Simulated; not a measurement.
# PdI2Cs2Br4, a composed functional: a self-consistent calculation at fixed positions

Program: an electronic-structure code (development build), plane waves with its own PAW datasets. The cell is strained, with displaced atoms. It was generated, and needn't be a real material.

## Input

Lengths are in Å, energies in eV and positions fractional. Keys for the starting density, mixing and convergence are left out.

```yaml
crystal:
  lattice:
    - [-4.153724, 4.114576, 4.384552]
    - [4.120103, -4.131053, 4.368532]
    - [4.105903, 4.083232, -4.399948]
  atoms:
    - { symbol: Pd, position: [0.995167, 0.988624, 0.981014] }
    - { symbol: I, position: [0.343581, 0.354672, 0.000324] }
    - { symbol: I, position: [0.635729, 0.647438, 0.984986] }
    - { symbol: Cs, position: [0.75514, 0.247306, 0.52182] }
    - { symbol: Cs, position: [0.260339, 0.779605, 0.525556] }
    - { symbol: Br, position: [0.216889, 0.206972, 0.424969] }
    - { symbol: Br, position: [0.188527, 0.774886, 0.988343] }
    - { symbol: Br, position: [0.783164, 0.787933, 0.58758] }
    - { symbol: Br, position: [0.776384, 0.213717, 0.984542] }
kpoints:
  mp_grid: { grid: [3, 3, 3], shift: [0.5, 0.0, 0.0] }
magnetization:
  spin_polarized: false
scf:
  occupations: { method: fermi_dirac }
  lower_state_search: "off"
hamiltonian:
  pseudopotentials: { kind: paw }
  xc: { exchange: r2scan, correlation: pbe }
basis:
  ecutwfc: 500
```

## Result

- Free energy: -44590.6027 eV per cell, -4954.5114 eV per atom (its zero depends on the PAW datasets)
- Energy extrapolated to zero smearing: -44590.6025 eV per cell
- Valence electrons: 98
- k-points at the start of the run: 14
- Spin: not polarised

Electrons near each atom are the smooth valence density's integral over a sphere (radii in Å: Pd 1.40, I 1.40, Cs 1.40, Br 1.40). The spheres may overlap, only waves up to 11 Å⁻¹ are summed, and the values aren't ionic charges.

| Atom | Electrons |
|---|---|
| Pd 1 | 17.38 |
| I 2 | 15.10 |
| I 3 | 15.10 |
| Cs 4 | 6.70 |
| Cs 5 | 6.70 |
| Br 6 | 6.13 |
| Br 7 | 6.20 |
| Br 8 | 6.28 |
| Br 9 | 6.13 |

Long-wave Fourier components of the smooth valence density, as its integral over the cell times exp(-iG·r), in electrons:

| h k l | d, Å | Re | Im |
|---|---|---|---|
| 1 0 -1 | 6.017 | 5.88 | -1.44 |
| 0 1 -1 | 5.995 | 3.06 | 0.12 |
| 1 0 0 | 5.972 | 3.37 | -0.32 |
| 0 1 0 | 5.971 | 4.48 | 1.20 |
| 1 -1 0 | 5.840 | 33.1 | 0.04 |
| 0 0 1 | 5.773 | 33.2 | 6.42 |
| 1 1 -1 | 4.376 | 14.5 | 0.55 |
| 1 -1 -1 | 4.113 | 32.7 | 0.10 |
| 1 -1 1 | 4.099 | 32.4 | 2.11 |
| 2 0 -1 | 3.507 | 14.7 | -1.51 |
| 1 1 -2 | 3.501 | 13.3 | -0.99 |
| 0 2 -1 | 3.498 | 13.8 | 1.19 |
| 1 1 0 | 3.474 | 14.9 | 0.89 |
| 2 -1 -1 | 3.409 | -1.98 | -3.16 |

This state isn't known to be the ground state.
